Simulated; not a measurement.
# Tl2Se4Co4Be8B2, PBE: a self-consistent calculation at fixed positions

Program: an electronic-structure code (development build), plane waves with its own PAW datasets. The cell is a stack of two films. It was generated, and needn't be a real material.

## Input

Lengths are in Å, energies in eV and positions fractional. Keys for the starting density, mixing and convergence are left out.

```yaml
crystal:
  lattice:
    - [7.006963, 0.06277, 0.201473]
    - [0.465503, -3.82767, 0.037387]
    - [0.321532, -0.074639, 11.256589]
  atoms:
    - { symbol: Tl, position: [0.606504, 0.726724, 0.163638] }
    - { symbol: Tl, position: [0.468923, 0.795298, 0.512056] }
    - { symbol: Se, position: [0.9414, 0.050295, 0.048606] }
    - { symbol: Se, position: [0.810222, 0.150524, 0.391749] }
    - { symbol: Se, position: [0.261756, 0.382298, 0.293142] }
    - { symbol: Se, position: [0.101855, 0.460148, 0.637672] }
    - { symbol: Co, position: [0.072371, 0.977158, 0.248586] }
    - { symbol: Co, position: [0.902163, 0.06436, 0.599666] }
    - { symbol: Co, position: [0.157243, 0.469994, 0.085653] }
    - { symbol: Co, position: [0.977135, 0.518326, 0.42759] }
    - { symbol: Be, position: [0.170616, 0.209837, 0.907253] }
    - { symbol: Be, position: [0.18066, 0.714701, 0.77864] }
    - { symbol: Be, position: [0.646994, 0.213877, 0.768629] }
    - { symbol: Be, position: [0.685239, 0.700231, 0.916006] }
    - { symbol: B, position: [0.325585, 0.22087, 0.774588] }
    - { symbol: B, position: [0.003857, 0.705593, 0.9061] }
    - { symbol: Be, position: [0.462629, 0.232887, 0.912794] }
    - { symbol: Be, position: [0.481732, 0.674536, 0.776705] }
    - { symbol: Be, position: [0.855908, 0.714419, 0.778211] }
    - { symbol: Be, position: [0.866711, 0.205804, 0.914552] }
kpoints:
  mp_grid: { grid: [3, 5, 2], shift: [0.5, 0.0, 0.5] }
magnetization:
  spin_polarized: false
scf:
  occupations: { method: fermi_dirac }
  lower_state_search: "off"
hamiltonian:
  pseudopotentials: { kind: paw }
  xc: pbe
basis:
  ecutwfc: 420
```

## Result

- Free energy: -66313.8046 eV per cell, -3315.6902 eV per atom (its zero depends on the PAW datasets)
- Energy extrapolated to zero smearing: -66313.5749 eV per cell
- Valence electrons: 180
- k-points at the start of the run: 15
- Spin: not polarised

Electrons near each atom are the smooth valence density's integral over a sphere (radii in Å: Tl 1.40, Se 1.40, Co 1.39, Be 1.31, B 1.15). The spheres may overlap, only waves up to 11 Å⁻¹ are summed, and the values aren't ionic charges.

| Atom | Electrons |
|---|---|
| Tl 1 | 11.20 |
| Tl 2 | 11.17 |
| Se 3 | 15.63 |
| Se 4 | 15.47 |
| Se 5 | 15.15 |
| Se 6 | 15.31 |
| Co 7 | 16.74 |
| Co 8 | 16.63 |
| Co 9 | 16.59 |
| Co 10 | 17.05 |
| Be 11 | 2.51 |
| Be 12 | 2.64 |
| Be 13 | 2.03 |
| Be 14 | 2.06 |
| B 15 | 2.86 |
| B 16 | 3.04 |
| Be 17 | 2.05 |
| Be 18 | 2.01 |
| Be 19 | 2.33 |
| Be 20 | 3.35 |

Long-wave Fourier components of the smooth valence density, as its integral over the cell times exp(-iG·r), in electrons:

| h k l | d, Å | Re | Im |
|---|---|---|---|
| 0 0 1 | 11.242 | -21.1 | -34.3 |
| 1 0 0 | 6.955 | 61.9 | -9.11 |
| 1 0 1 | 6.067 | -15.9 | -20.3 |
| 1 0 -1 | 5.774 | 0.69 | -1.17 |
| 0 0 2 | 5.621 | 7.66 | -18.3 |
| 1 0 2 | 4.495 | 0.23 | 9.32 |
| 1 0 -2 | 4.258 | 19.6 | 31.2 |
| 0 1 0 | 3.831 | -2.45 | -13.4 |
| 0 0 3 | 3.747 | 12.9 | -4.12 |
| 0 1 1 | 3.642 | 0.92 | 4.60 |
| 0 1 -1 | 3.612 | 4.64 | 5.86 |
| 1 1 0 | 3.526 | 1.45 | 12.7 |
| 2 0 0 | 3.478 | 21.5 | -3.90 |
| 1 1 1 | 3.404 | 1.63 | 0.22 |

This state isn't known to be the ground state.
